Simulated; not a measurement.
# Sr2CuO2Cl2, a composed functional: a self-consistent calculation at fixed positions

Program: an electronic-structure code (development build), plane waves with its own PAW datasets. The cell is strained, with displaced atoms. It was generated, and needn't be a real material.

## Input

Lengths are in Å, energies in eV and positions fractional. Keys for the starting density, mixing and convergence are left out.

```yaml
crystal:
  lattice:
    - [-0.011077, 3.952504, 0.053633]
    - [3.936611, -0.011077, 0.080077]
    - [1.805454, 1.86535, -7.910592]
  atoms:
    - { symbol: Sr, position: [0.389609, 0.3501, 0.24278] }
    - { symbol: Sr, position: [0.565879, 0.586091, 0.793587] }
    - { symbol: Cu, position: [0.001972, 0.947096, 0.978158] }
    - { symbol: O, position: [0.464915, 0.99333, 0.025644] }
    - { symbol: O, position: [0.99258, 0.452012, 0.972597] }
    - { symbol: Cl, position: [0.112522, 0.196541, 0.618701] }
    - { symbol: Cl, position: [0.81021, 0.822653, 0.358854] }
kpoints:
  mp_grid: { grid: [3, 3, 2], shift: [0, 0, 0] }
magnetization:
  spin_polarized: false
scf:
  occupations: { method: fermi_dirac }
hamiltonian:
  pseudopotentials: { kind: paw }
  xc:
    exchange: pbe
    correlation: pbe
    exx: { coeff: 0.114, omega: 0.187 }
basis:
  ecutwfc: 420
```

## Result

The hybrid ran on the mesh above. Its free energy and density were then corrected to a 5×5×3 mesh, by adding the change that a PBE run showed between the two meshes.

- Free energy: -17018.5939 eV per cell, -2431.2277 eV per atom (its zero depends on the PAW datasets)
- Valence electrons: 65
- k-points at the start of the run: 10
- Spin: not polarised

Electrons near each atom are the smooth valence density's integral over a sphere (radii in Å: Sr 1.40, Cu 1.40, O 0.95, Cl 1.28). The spheres may overlap, only waves up to 11 Å⁻¹ are summed, and the values aren't ionic charges.

| Atom | Electrons |
|---|---|
| Sr 1 | 8.04 |
| Sr 2 | 8.10 |
| Cu 3 | 18.92 |
| O 4 | 5.63 |
| O 5 | 5.67 |
| Cl 6 | 6.27 |
| Cl 7 | 6.30 |

Long-wave Fourier components of the smooth valence density, as the integral over the cell of the density times exp(-iG·r), in electrons:

| h k l | d, Å | Re | Im |
|---|---|---|---|
| 0 0 1 | 7.970 | 23.5 | 1.62 |
| 0 0 2 | 3.985 | 13.4 | 7.02 |
| 1 0 0 | 3.860 | 11.3 | -1.21 |
| 0 1 0 | 3.856 | 10.2 | 1.93 |
| 1 0 1 | 3.811 | 9.56 | 3.18 |
| 0 1 1 | 3.784 | 9.18 | 3.40 |
| 0 1 -1 | 3.224 | 12.5 | 5.99 |
| 1 0 -1 | 3.212 | 11.1 | -5.00 |
| 1 0 2 | 3.131 | 14.2 | 3.12 |
| 0 1 2 | 3.103 | 10.5 | 3.57 |
| 1 -1 0 | 2.797 | 19.1 | -3.08 |
| 1 1 1 | 2.779 | 18.7 | 7.05 |
| 1 1 0 | 2.664 | 4.10 | 2.00 |
| 0 0 3 | 2.657 | 20.7 | 7.78 |

This state isn't known to be the ground state.
